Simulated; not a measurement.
# Sb2Cd2Br2S4, PBE: a self-consistent calculation at fixed positions

Program: an electronic-structure code (development build), plane waves with its own PAW datasets. The cell is a slab in vacuum. It was generated, and needn't be a real material.

## Input

Lengths are in Å, energies in eV and positions fractional. Keys for the starting density, mixing and convergence are left out.

```yaml
crystal:
  lattice:
    - [8.996163, 0.0, 0.0]
    - [0.039928, -9.776703, 0.0]
    - [0.0, 0.0, 19.31387551]
  atoms:
    - { symbol: Sb, position: [0.475495, 0.291028, 0.48082643] }
    - { symbol: Sb, position: [0.223855, 0.681988, 0.52456741] }
    - { symbol: Cd, position: [0.868798, 0.012259, 0.50276071] }
    - { symbol: Cd, position: [0.82323, 0.528485, 0.49924156] }
    - { symbol: Br, position: [0.566628, 0.899583, 0.49925574] }
    - { symbol: Br, position: [0.155784, 0.07177, 0.49491946] }
    - { symbol: S, position: [0.565002, 0.556225, 0.52050785] }
    - { symbol: S, position: [0.168609, 0.434349, 0.48945758] }
    - { symbol: S, position: [0.758579, 0.270451, 0.45971154] }
    - { symbol: S, position: [0.936731, 0.719825, 0.54028846] }
kpoints:
  mp_grid: { grid: [2, 2, 1], shift: [0.5, 0.5, 0.0] }
magnetization:
  spin_polarized: false
scf:
  occupations: { method: fermi_dirac }
hamiltonian:
  pseudopotentials: { kind: paw }
  xc: pbe
basis:
  ecutwfc: 420
```

## Result

- Free energy: -38652.5099 eV per cell, -3865.2510 eV per atom (its zero depends on the PAW datasets)
- Energy extrapolated to zero smearing: -38652.4770 eV per cell
- Valence electrons: 108
- k-points at the start of the run: 2
- Spin: not polarised

Electrons near each atom are the smooth valence density's integral over a sphere (radii in Å: Sb 1.40, Cd 1.40, Br 1.40, S 1.32). The spheres may overlap, only waves up to 11 Å⁻¹ are summed, and the values aren't ionic charges.

| Atom | Electrons |
|---|---|
| Sb 1 | 12.71 |
| Sb 2 | 12.76 |
| Cd 3 | 18.45 |
| Cd 4 | 18.82 |
| Br 5 | 5.95 |
| Br 6 | 5.99 |
| S 7 | 5.14 |
| S 8 | 5.06 |
| S 9 | 5.14 |
| S 10 | 5.27 |

Long-wave Fourier components of the smooth valence density, as the integral over the cell of the density times exp(-iG·r), in electrons:

| h k l | d, Å | Re | Im |
|---|---|---|---|
| 0 0 1 | 19.314 | -106 | 0.85 |
| 0 1 0 | 9.777 | -10.1 | 1.79 |
| 0 0 2 | 9.657 | 98.5 | -1.60 |
| 1 0 0 | 8.996 | 10.5 | 17.4 |
| 0 1 1 | 8.723 | 3.12 | -2.41 |
| 0 1 -1 | 8.723 | 16.5 | -1.02 |
| 1 0 1 | 8.155 | -8.63 | -14.8 |
| 1 0 -1 | 8.155 | -12.1 | -19.5 |
| 0 1 2 | 6.870 | 3.56 | 2.73 |
| 0 1 -2 | 6.870 | -21.3 | 0.22 |
| 1 1 0 | 6.633 | 11.3 | 13.5 |
| 1 -1 0 | 6.607 | 1.61 | -10.0 |
| 1 0 2 | 6.582 | 6.78 | 12.1 |
| 1 0 -2 | 6.582 | 13.2 | 21.0 |

This state isn't known to be the ground state.
